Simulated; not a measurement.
# NiCl2, a composed functional: a self-consistent calculation at fixed positions

Program: an electronic-structure code (development build), plane waves with its own PAW datasets. The cell is a known structure type with other elements put in, at an estimated volume. It was generated, and needn't be a real material.

## Input

Lengths are in Å, energies in eV and positions fractional. Keys for the starting density, mixing and convergence are left out.

```yaml
crystal:
  lattice:
    - [3.54624254, 0.0, 0.0]
    - [-1.77312176, 3.07113687, 0.0]
    - [-1.77312176, 1.02370899, 5.74317848]
  atoms:
    - { symbol: Ni, position: [0.0, 0.0, 0.0], spin: 2.0 }
    - { symbol: Cl, position: [0.58833, 0.41167, 0.765] }
    - { symbol: Cl, position: [0.41167, 0.58833, 0.235] }
kpoints:
  mp_grid: { grid: [6, 6, 3], shift: [0, 0, 0] }
magnetization:
  spin_polarized: true
scf:
  occupations: { method: fermi_dirac }
hamiltonian:
  pseudopotentials: { kind: paw }
  xc: { exchange: pbe, correlation: pbe, exx: { coeff: 0.174 } }
basis:
  ecutwfc: 420
```

## Result

- Free energy: -8001.4181 eV per cell, -2667.1394 eV per atom (its zero depends on the PAW datasets)
- Energy extrapolated to zero smearing: -8001.4181 eV per cell
- Valence electrons: 32
- k-points at the start of the run: 34
- Spin: collinear
- Total spin moment of the cell: about 2.0 μB

Electrons near each atom are the smooth valence density's integral over a sphere (radii in Å: Ni 1.38, Cl 1.28). The spheres may overlap, only waves up to 11 Å⁻¹ are summed, and the values aren't ionic charges. The spin moments are the program's own, from other spheres that don't overlap.

| Atom | Electrons | Spin moment, μB |
|---|---|---|
| Ni 1 | 17.16 | 1.65 |
| Cl 2 | 6.25 | 0.15 |
| Cl 3 | 6.25 | 0.15 |

Long-wave Fourier components of the smooth valence density, as its integral over the cell times exp(-iG·r), in electrons:

| h k l | d, Å | Re | Im |
|---|---|---|---|
| 0 0 1 | 5.743 | 17.4 | 0.00 |
| 0 1 0 | 3.023 | 7.47 | 0.00 |
| 1 -1 -1 | 3.023 | 7.47 | 0.00 |
| 1 0 0 | 3.023 | 7.47 | 0.00 |
| 0 1 1 | 2.893 | 16.1 | 0.00 |
| 1 0 -1 | 2.893 | 16.1 | 0.00 |
| 1 -1 0 | 2.893 | 16.1 | 0.00 |
| 0 0 2 | 2.872 | 6.78 | 0.00 |
| 0 1 -1 | 2.501 | 9.07 | 0.00 |
| 1 0 1 | 2.501 | 9.07 | 0.00 |
| 1 -1 -2 | 2.501 | 9.07 | 0.00 |
| 0 1 2 | 2.293 | 15.5 | 0.00 |
| 1 -1 1 | 2.293 | 15.5 | 0.00 |
| 1 0 -2 | 2.293 | 15.5 | 0.00 |

This state isn't known to be the ground state.
